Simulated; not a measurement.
# Ho2S4CaNa, r2SCAN: a self-consistent calculation at fixed positions

Program: an electronic-structure code (development build), plane waves with its own PAW datasets. The cell is a crystal's, with a point defect. It was generated, and needn't be a real material.

## Input

Lengths are in Å, energies in eV and positions fractional. Keys for the starting density, mixing and convergence are left out.

```yaml
crystal:
  lattice:
    - [6.041695, 3.394518, 0.044997]
    - [-2.086476, 3.520226, 0.020052]
    - [2.034754, 1.182268, 6.72562]
  atoms:
    - { symbol: Ho, position: [0.99469, 0.981979, 0.003154] }
    - { symbol: Ho, position: [0.519845, 0.479639, 0.99011] }
    - { symbol: S, position: [0.242292, 0.486503, 0.769119] }
    - { symbol: S, position: [0.741692, 0.999851, 0.7718] }
    - { symbol: S, position: [0.248298, 0.994462, 0.232538] }
    - { symbol: S, position: [0.75825, 0.503134, 0.231555] }
    - { symbol: Ca, position: [0.998557, 0.509366, 0.498286] }
    - { symbol: Na, position: [0.503568, 0.005414, 0.503919] }
kpoints:
  mp_grid: { grid: [3, 5, 3], shift: [0.0, 0.0, 0.0] }
magnetization:
  spin_polarized: false
scf:
  occupations: { method: fermi_dirac }
  lower_state_search: standard
hamiltonian:
  pseudopotentials: { kind: paw }
  xc: r2scan
total_charge: 1
basis:
  ecutwfc: 500
```

## Result

- Free energy: -29615.0037 eV per cell, -3701.8755 eV per atom (its zero depends on the PAW datasets)
- Energy extrapolated to zero smearing: -29614.6478 eV per cell
- Valence electrons: 84
- k-points at the start of the run: 23
- Spin: not polarised

Electrons near each atom are the smooth valence density's integral over a sphere (radii in Å: Ho 1.40, S 1.32, Ca 1.40, Na 1.40). The spheres may overlap, only waves up to 11 Å⁻¹ are summed, and the values aren't ionic charges.

| Atom | Electrons |
|---|---|
| Ho 1 | 18.72 |
| Ho 2 | 18.71 |
| S 3 | 5.29 |
| S 4 | 5.40 |
| S 5 | 5.32 |
| S 6 | 5.35 |
| Ca 7 | 8.30 |
| Na 8 | 8.20 |

Long-wave Fourier components of the smooth valence density, as its integral over the cell times exp(-iG·r), in electrons:

| h k l | d, Å | Re | Im |
|---|---|---|---|
| 0 0 1 | 6.710 | 23.1 | 0.86 |
| 1 0 0 | 6.524 | 0.65 | 3.12 |
| 1 0 1 | 5.742 | 0.09 | 0.62 |
| 0 1 0 | 4.091 | 0.58 | -0.20 |
| 1 0 -1 | 4.046 | 0.84 | 4.22 |
| 0 1 1 | 3.509 | -0.07 | -1.30 |
| 1 -1 0 | 3.506 | 15.5 | -5.40 |
| 1 0 2 | 3.501 | -1.07 | 0.58 |
| 0 1 -1 | 3.477 | -1.39 | 0.58 |
| 1 1 0 | 3.427 | 15.2 | 2.87 |
| 2 0 1 | 3.421 | 15.1 | -1.76 |
| 0 0 2 | 3.355 | 29.4 | 1.22 |
| 1 -1 1 | 3.353 | 28.8 | -3.57 |
| 1 1 1 | 3.311 | 28.9 | 1.55 |

This state isn't known to be the ground state.
